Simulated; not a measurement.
# W2Fe2O8, PBE +U: a self-consistent calculation at fixed positions

Program: an electronic-structure code (development build), plane waves with its own PAW datasets. The cell matches entry 9000224 of the Crystallography Open Database, at 1.027 times its volume per atom.

## Input

Lengths are in Å, energies in eV and positions fractional. Keys for the starting density, mixing and convergence are left out.

```yaml
crystal:
  lattice:
    - [4.79170003, 0.0, 0.0]
    - [0.0, 5.77021562, 0.0]
    - [-0.01487949, 0.0, 5.01361122]
  atoms:
    - { symbol: W, position: [0.0, 0.1808, 0.25] }
    - { symbol: W, position: [0.0, 0.8192, 0.75] }
    - { symbol: Fe, position: [0.5, 0.3215, 0.75] }
    - { symbol: Fe, position: [0.5, 0.6785, 0.25] }
    - { symbol: O, position: [0.2158, 0.1068, 0.5833] }
    - { symbol: O, position: [0.7842, 0.1068, 0.9167] }
    - { symbol: O, position: [0.7842, 0.8932, 0.4167] }
    - { symbol: O, position: [0.2158, 0.8932, 0.0833] }
    - { symbol: O, position: [0.2623, 0.385, 0.0912] }
    - { symbol: O, position: [0.7377, 0.385, 0.4088] }
    - { symbol: O, position: [0.7377, 0.615, 0.9088] }
    - { symbol: O, position: [0.2623, 0.615, 0.5912] }
kpoints:
  mp_grid: { grid: [4, 3, 4], shift: [0.5, 0.0, 0.0] }
magnetization:
  spin_polarized: true
scf:
  occupations: { method: fermi_dirac }
hamiltonian:
  pseudopotentials: { kind: paw }
  xc: pbe
  hubbard:
    projectors: all-electron-ortho-atomic
    sites: [{ species: Fe, l: d, u_eff: 5.94 }]
basis:
  ecutwfc: 420
```

## Result

- Free energy: -34268.1156 eV per cell, -2855.6763 eV per atom (its zero depends on the PAW datasets)
- Energy extrapolated to zero smearing: -34268.1156 eV per cell
- Valence electrons: 108
- k-points at the start of the run: 24 (the crystal's symmetry wasn't imposed)
- Spin: collinear
- Total spin moment of the cell: about 0.0 μB

Electrons near each atom are the smooth valence density's integral over a sphere (radii in Å: W 1.40, Fe 1.40, O 0.95). The spheres may overlap, only waves up to 11 Å⁻¹ are summed, and the values aren't ionic charges. The spin moments are the program's own, from other spheres that don't overlap.

| Atom | Electrons | Spin moment, μB |
|---|---|---|
| W 1 | 12.86 | -0.01 |
| W 2 | 12.86 | 0.01 |
| Fe 3 | 15.46 | -3.39 |
| Fe 4 | 15.46 | 3.39 |
| O 5 | 5.74 | 0.00 |
| O 6 | 5.74 | -0.01 |
| O 7 | 5.74 | 0.01 |
| O 8 | 5.74 | 0.00 |
| O 9 | 5.71 | 0.00 |
| O 10 | 5.70 | -0.01 |
| O 11 | 5.70 | 0.01 |
| O 12 | 5.71 | 0.00 |

Long-wave Fourier components of the smooth valence density, as the integral over the cell of the density times exp(-iG·r), in electrons:

| h k l | d, Å | Re | Im |
|---|---|---|---|
| 0 1 0 | 5.770 | -2.18 | 0.00 |
| 1 0 0 | 4.792 | -3.73 | -0.01 |
| 0 1 1 | 3.785 | 5.72 | 0.00 |
| 0 1 -1 | 3.785 | -5.72 | 0.00 |
| 1 1 0 | 3.686 | 22.4 | -0.07 |
| 1 -1 0 | 3.686 | 22.4 | -0.07 |
| 1 1 -1 | 2.973 | 30.7 | 0.04 |
| 1 -1 -1 | 2.973 | -30.7 | -0.04 |
| 1 1 1 | 2.967 | -31.6 | -0.04 |
| 1 -1 1 | 2.967 | 31.6 | 0.04 |
| 0 2 0 | 2.885 | -16.5 | 0.00 |
| 0 0 2 | 2.507 | -17.3 | 0.01 |
| 0 2 1 | 2.501 | -8.56 | 0.00 |
| 0 2 -1 | 2.501 | 8.56 | 0.00 |

This state isn't known to be the ground state.
